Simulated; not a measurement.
# Ba2CoO6W, a composed functional: a self-consistent calculation at fixed positions

Program: an electronic-structure code (development build), plane waves with its own PAW datasets. The cell matches entry 1534374 of the Crystallography Open Database, at 1.000 times its volume per atom.

## Input

Lengths are in Å, energies in eV and positions fractional. Keys for the starting density, mixing and convergence are left out.

```yaml
crystal:
  lattice:
    - [0.0, 4.051339, 4.051339]
    - [4.051339, 0.0, 4.051339]
    - [4.051339, 4.051339, 0.0]
  atoms:
    - { symbol: Ba, position: [0.25, 0.25, 0.25] }
    - { symbol: Ba, position: [0.75, 0.75, 0.75] }
    - { symbol: Co, position: [0.0, 0.0, 0.0] }
    - { symbol: O, position: [0.738, 0.262, 0.262] }
    - { symbol: O, position: [0.262, 0.738, 0.262] }
    - { symbol: O, position: [0.262, 0.738, 0.738] }
    - { symbol: O, position: [0.738, 0.262, 0.738] }
    - { symbol: O, position: [0.262, 0.262, 0.738] }
    - { symbol: O, position: [0.738, 0.738, 0.262] }
    - { symbol: W, position: [0.5, 0.5, 0.5] }
kpoints:
  mp_grid: { grid: [2, 2, 2], shift: [0, 0, 0] }
magnetization:
  spin_polarized: false
scf:
  occupations: { method: fermi_dirac, width: 0.0412 }
hamiltonian:
  pseudopotentials: { kind: paw }
  xc:
    exchange: pbe
    correlation: pbe
    exx: { coeff: 0.18, omega: 0.164 }
basis:
  ecutwfc: 420
```

## Result

The hybrid ran on the mesh above. Its free energy and density were then corrected to a 4×4×4 mesh, by adding the change that a PBE run showed between the two meshes.

- Free energy: -30826.9397 eV per cell, -3082.6940 eV per atom (its zero depends on the PAW datasets)
- Valence electrons: 87
- k-points at the start of the run: 3
- Spin: not polarised

Electrons near each atom are the smooth valence density's integral over a sphere (radii in Å: Ba 1.40, Co 1.39, O 0.95, W 1.40). The spheres may overlap, only waves up to 11 Å⁻¹ are summed, and the values aren't ionic charges.

| Atom | Electrons |
|---|---|
| Ba 1 | 7.41 |
| Ba 2 | 7.41 |
| Co 3 | 16.46 |
| O 4 | 5.75 |
| O 5 | 5.75 |
| O 6 | 5.75 |
| O 7 | 5.75 |
| O 8 | 5.75 |
| O 9 | 5.75 |
| W 10 | 13.44 |

Long-wave Fourier components of the smooth valence density, as its integral over the cell times exp(-iG·r), in electrons:

| h k l | d, Å | Re | Im |
|---|---|---|---|
| 0 0 1 | 4.678 | 2.10 | 0.00 |
| 0 1 0 | 4.678 | 2.10 | 0.00 |
| 1 0 0 | 4.678 | 2.10 | 0.00 |
| 1 1 1 | 4.678 | 2.10 | 0.00 |
| 0 1 1 | 4.051 | 23.2 | 0.00 |
| 1 0 1 | 4.051 | 23.2 | 0.00 |
| 1 1 0 | 4.051 | 23.2 | 0.00 |
| 0 1 -1 | 2.865 | 16.6 | 0.00 |
| 1 0 -1 | 2.865 | 16.6 | 0.00 |
| 1 1 2 | 2.865 | 16.6 | 0.00 |
| 1 2 1 | 2.865 | 16.6 | 0.00 |
| 1 -1 0 | 2.865 | 16.6 | 0.00 |
| 2 1 1 | 2.865 | 16.6 | 0.00 |
| 0 1 2 | 2.443 | 6.29 | 0.00 |

This state isn't known to be the ground state.
